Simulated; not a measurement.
# S6P2Rb2, r2SCAN: a self-consistent calculation at fixed positions

Program: an electronic-structure code (development build), plane waves with its own PAW datasets. The cell is a known structure type with other elements put in, at an estimated volume. It was generated, and needn't be a real material.

## Input

Lengths are in Å, energies in eV and positions fractional. Keys for the starting density, mixing and convergence are left out.

```yaml
crystal:
  lattice:
    - [0.0, 7.133207, 0.0]
    - [4.104803, -3.566604, 4.667324]
    - [4.104803, 3.566604, -4.667324]
  atoms:
    - { symbol: S, position: [0.5, 0.3051, 0.3051] }
    - { symbol: S, position: [0.5, 0.6949, 0.6949] }
    - { symbol: P, position: [0.3372, 0.3372, 0.6628] }
    - { symbol: P, position: [0.6628, 0.6628, 0.3372] }
    - { symbol: Rb, position: [0.0, 0.7351, 0.7351] }
    - { symbol: Rb, position: [0.0, 0.2649, 0.2649] }
    - { symbol: S, position: [0.4647, 0.222, 0.778] }
    - { symbol: S, position: [0.9793, 0.222, 0.778] }
    - { symbol: S, position: [0.5353, 0.778, 0.222] }
    - { symbol: S, position: [0.0207, 0.778, 0.222] }
kpoints:
  mp_grid: { grid: [3, 3, 3], shift: [0.0, 0.0, 0.0] }
magnetization:
  spin_polarized: false
scf:
  occupations: { method: cold, width: 0.0478 }
  lower_state_search: "off"
hamiltonian:
  pseudopotentials: { kind: paw }
  xc: r2scan
basis:
  ecutwfc: 500
```

## Result

- Free energy: -13517.0488 eV per cell, -1351.7049 eV per atom (its zero depends on the PAW datasets)
- Energy extrapolated to zero smearing: -13517.0488 eV per cell
- Valence electrons: 64
- k-points at the start of the run: 8
- Spin: not polarised

Electrons near each atom are the smooth valence density's integral over a sphere (radii in Å: S 1.32, P 1.39, Rb 1.40). The spheres may overlap, only waves up to 11 Å⁻¹ are summed, and the values aren't ionic charges.

| Atom | Electrons |
|---|---|
| S 1 | 5.38 |
| S 2 | 5.38 |
| P 3 | 5.23 |
| P 4 | 5.23 |
| Rb 5 | 7.46 |
| Rb 6 | 7.46 |
| S 7 | 5.39 |
| S 8 | 5.39 |
| S 9 | 5.39 |
| S 10 | 5.39 |

Long-wave Fourier components of the smooth valence density, as the integral over the cell of the density times exp(-iG·r), in electrons:

| h k l | d, Å | Re | Im |
|---|---|---|---|
| 0 0 1 | 6.165 | -5.08 | 0.00 |
| 0 1 0 | 6.165 | -5.08 | 0.00 |
| 1 0 0 | 5.668 | 0.89 | 0.00 |
| 1 -1 1 | 5.668 | 0.89 | 0.00 |
| 1 0 1 | 5.385 | 9.76 | 0.00 |
| 1 -1 0 | 5.385 | 9.76 | 0.00 |
| 0 1 -1 | 4.667 | 1.78 | 0.00 |
| 0 1 1 | 4.105 | 3.84 | 0.00 |
| 2 -1 1 | 3.567 | 7.06 | 0.00 |
| 1 0 -1 | 3.527 | -1.27 | 0.00 |
| 1 1 0 | 3.527 | -1.27 | 0.00 |
| 1 -1 2 | 3.527 | -1.27 | 0.00 |
| 1 -2 1 | 3.527 | -1.27 | 0.00 |
| 1 0 2 | 3.325 | -6.48 | 0.00 |

This state isn't known to be the ground state.
